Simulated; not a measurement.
# Ag3Bi3Se6, PBE with spin-orbit coupling: a self-consistent calculation at fixed positions

Program: an electronic-structure code (development build), plane waves with its own PAW datasets. The cell matches entry 9011023 of the Crystallography Open Database, at 1.046 times its volume per atom.

## Input

Lengths are in Å, energies in eV and positions fractional. Keys for the starting density, mixing and convergence are left out.

```yaml
crystal:
  lattice:
    - [4.243589, 0.0, 0.0]
    - [-2.121795, 3.67506, 0.0]
    - [0.0, 0.0, 19.969235]
  atoms:
    - { symbol: Ag, position: [0.0, 0.0, 0.0] }
    - { symbol: Bi, position: [0.0, 0.0, 0.5] }
    - { symbol: Ag, position: [0.33333, 0.66667, 0.672] }
    - { symbol: Ag, position: [0.66667, 0.33333, 0.328] }
    - { symbol: Bi, position: [0.33333, 0.66667, 0.163] }
    - { symbol: Bi, position: [0.66667, 0.33333, 0.837] }
    - { symbol: Se, position: [0.0, 0.0, 0.253] }
    - { symbol: Se, position: [0.0, 0.0, 0.747] }
    - { symbol: Se, position: [0.33333, 0.66667, 0.926] }
    - { symbol: Se, position: [0.66667, 0.33333, 0.074] }
    - { symbol: Se, position: [0.33333, 0.66667, 0.406] }
    - { symbol: Se, position: [0.66667, 0.33333, 0.594] }
kpoints:
  mp_grid: { grid: [5, 5, 1], shift: [0.0, 0.0, 0.0] }
magnetization:
  noncollinear: true
  spin_orbit: true
scf:
  occupations: { method: fermi_dirac, width: 0.088 }
hamiltonian:
  pseudopotentials: { kind: paw_fr }
  xc: pbe
basis:
  ecutwfc: 420
```

## Result

- Free energy: -92911.7772 eV per cell, -7742.6481 eV per atom (its zero depends on the PAW datasets)
- Energy extrapolated to zero smearing: -92911.7546 eV per cell
- Valence electrons: 198
- k-points at the start of the run: 5
- Spin: spinor wavefunctions, with every site's spin moment under 0.01 μB

Electrons near each atom are the smooth valence density's integral over a sphere (radii in Å: Ag 1.40, Bi 1.40, Se 1.40). The spheres may overlap, only waves up to 11 Å⁻¹ are summed, and the values aren't ionic charges.

| Atom | Electrons |
|---|---|
| Ag 1 | 17.90 |
| Bi 2 | 12.64 |
| Ag 3 | 17.87 |
| Ag 4 | 17.87 |
| Bi 5 | 12.65 |
| Bi 6 | 12.65 |
| Se 7 | 14.91 |
| Se 8 | 14.91 |
| Se 9 | 14.92 |
| Se 10 | 14.92 |
| Se 11 | 14.87 |
| Se 12 | 14.87 |

Long-wave Fourier components of the smooth valence density, as its integral over the cell times exp(-iG·r), in electrons:

| h k l | d, Å | Re | Im |
|---|---|---|---|
| 0 0 1 | 19.969 | 3.09 | 0.00 |
| 0 0 2 | 9.985 | -1.61 | 0.00 |
| 0 0 3 | 6.656 | 26.1 | 0.00 |
| 0 0 4 | 4.992 | 2.11 | 0.00 |
| 0 0 5 | 3.994 | -0.96 | 0.00 |
| 1 0 1 | 3.614 | 11.1 | 0.00 |
| 1 0 -1 | 3.614 | -0.15 | 0.00 |
| 0 1 1 | 3.614 | -0.15 | 0.00 |
| 0 1 -1 | 3.614 | 11.1 | 0.00 |
| 1 -1 1 | 3.614 | -0.15 | 0.00 |
| 1 -1 -1 | 3.614 | 11.1 | 0.00 |
| 1 0 2 | 3.449 | 1.09 | 0.00 |
| 1 0 -2 | 3.449 | -2.20 | 0.00 |
| 1 -1 2 | 3.449 | -2.20 | 0.00 |

This state isn't known to be the ground state.
